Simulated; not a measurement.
# Tb2Bi2, a composed functional: a self-consistent calculation at fixed positions

Program: an electronic-structure code (development build), plane waves with its own PAW datasets. The cell is strained, with displaced atoms. It was generated, and needn't be a real material.

## Input

Lengths are in Å, energies in eV and positions fractional. Keys for the starting density, mixing and convergence are left out.

```yaml
crystal:
  lattice:
    - [-3.163402, -0.029029, 3.107914]
    - [3.210382, 0.015544, 3.154893]
    - [0.044573, 6.314984, -0.013485]
  atoms:
    - { symbol: Tb, position: [0.996612, 0.011487, 0.982028] }
    - { symbol: Tb, position: [0.527865, 0.504699, 0.504608] }
    - { symbol: Bi, position: [0.037208, 0.980745, 0.508419] }
    - { symbol: Bi, position: [0.480155, 0.457334, 0.031812] }
kpoints:
  mp_grid: { grid: [4, 4, 3], shift: [0.0, 0.0, 0.5] }
magnetization:
  spin_polarized: false
scf:
  occupations: { method: gaussian, width: 0.0591 }
  lower_state_search: "off"
hamiltonian:
  pseudopotentials: { kind: paw }
  xc:
    exchange: { pbe: { weight: 1.0, kappa: 0.766, mu: 0.2773 } }
    correlation: pbe
basis:
  ecutwfc: 420
```

## Result

- Free energy: -44996.9521 eV per cell, -11249.2380 eV per atom (its zero depends on the PAW datasets)
- Energy extrapolated to zero smearing: -44996.9420 eV per cell
- Valence electrons: 68
- k-points at the start of the run: 26
- Spin: not polarised

Electrons near each atom are the smooth valence density's integral over a sphere (radii in Å: Tb 1.40, Bi 1.40). The spheres may overlap, only waves up to 11 Å⁻¹ are summed, and the values aren't ionic charges.

| Atom | Electrons |
|---|---|
| Tb 1 | 16.86 |
| Tb 2 | 16.85 |
| Bi 3 | 13.08 |
| Bi 4 | 13.08 |

Long-wave Fourier components of the smooth valence density, as its integral over the cell times exp(-iG·r), in electrons:

| h k l | d, Å | Re | Im |
|---|---|---|---|
| 0 0 1 | 6.314 | -0.33 | 0.48 |
| 0 1 0 | 4.500 | 0.28 | -2.23 |
| 1 0 0 | 4.434 | 0.01 | -1.07 |
| 0 1 1 | 3.677 | 7.33 | -1.56 |
| 0 1 -1 | 3.653 | 8.25 | -8.47 |
| 1 0 -1 | 3.651 | 7.78 | -4.50 |
| 1 0 1 | 3.607 | 7.35 | 2.50 |
| 1 -1 0 | 3.186 | 40.4 | -4.79 |
| 0 0 2 | 3.157 | 39.8 | -2.15 |
| 1 1 0 | 3.131 | 39.6 | -0.80 |
| 1 -1 -1 | 2.861 | 0.39 | 3.72 |
| 1 -1 1 | 2.829 | 0.11 | 4.63 |
| 1 1 -1 | 2.810 | -1.22 | 4.65 |
| 1 1 1 | 2.800 | 0.23 | 5.82 |

This state isn't known to be the ground state.
